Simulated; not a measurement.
# KO2Cr, a composed functional: a self-consistent calculation at fixed positions

Program: an electronic-structure code (development build), plane waves with its own PAW datasets. The cell matches entry 1534559 of the Crystallography Open Database, at 1.042 times its volume per atom.

## Input

Lengths are in Å, energies in eV and positions fractional. Keys for the starting density, mixing and convergence are left out.

```yaml
crystal:
  lattice:
    - [1.54317488, 0.89095609, 6.04656861]
    - [-1.54317488, 0.89095609, 6.04656861]
    - [0.0, -1.78191218, 6.04656861]
  atoms:
    - { symbol: K, position: [0.0, 0.0, 0.0] }
    - { symbol: O, position: [0.2241, 0.2241, 0.2241] }
    - { symbol: O, position: [0.7759, 0.7759, 0.7759] }
    - { symbol: Cr, position: [0.5, 0.5, 0.5], spin: 3.0 }
kpoints:
  mp_grid: { grid: [4, 4, 4], shift: [0, 0, 0] }
magnetization:
  spin_polarized: true
scf:
  occupations: { method: gaussian, width: 0.0175 }
hamiltonian:
  pseudopotentials: { kind: paw }
  xc:
    exchange: pbe
    correlation: pbe
    exx: { coeff: 0.211, omega: 0.287 }
basis:
  ecutwfc: 420
```

## Result

The hybrid ran on the mesh above. Its free energy and density were then corrected to a 7×7×7 mesh, by adding the change that a PBE run showed between the two meshes.

- Free energy: -6052.5790 eV per cell, -1513.1448 eV per atom (its zero depends on the PAW datasets)
- Valence electrons: 35
- k-points at the start of the run: 13
- Spin: collinear
- Total spin moment of the cell: about 3.0 μB

Electrons near each atom are the smooth valence density's integral over a sphere (radii in Å: K 1.40, O 0.95, Cr 1.40). The spheres may overlap, only waves up to 11 Å⁻¹ are summed, and the values aren't ionic charges. The spin moments are the program's own, from other spheres that don't overlap.

| Atom | Electrons | Spin moment, μB |
|---|---|---|
| K 1 | 7.96 | 0.00 |
| O 2 | 5.72 | -0.01 |
| O 3 | 5.72 | -0.01 |
| Cr 4 | 13.60 | 2.55 |

Long-wave Fourier components of the smooth valence density, as its integral over the cell times exp(-iG·r), in electrons:

| h k l | d, Å | Re | Im |
|---|---|---|---|
| 1 1 1 | 6.047 | -10.2 | 0.00 |
| 2 2 2 | 3.023 | 9.12 | 0.00 |
| 0 1 0 | 2.644 | -2.69 | 0.00 |
| 1 0 0 | 2.644 | -2.69 | 0.00 |
| 0 0 1 | 2.644 | -2.69 | 0.00 |
| 1 1 0 | 2.564 | 4.94 | 0.00 |
| 0 1 1 | 2.564 | 4.94 | 0.00 |
| 1 0 1 | 2.564 | 4.94 | 0.00 |
| 1 2 1 | 2.303 | 17.1 | 0.00 |
| 2 1 1 | 2.303 | 17.1 | 0.00 |
| 1 1 2 | 2.303 | 17.1 | 0.00 |
| 2 2 1 | 2.152 | 1.02 | 0.00 |
| 1 2 2 | 2.152 | 1.02 | 0.00 |
| 2 1 2 | 2.152 | 1.02 | 0.00 |

This state isn't known to be the ground state.
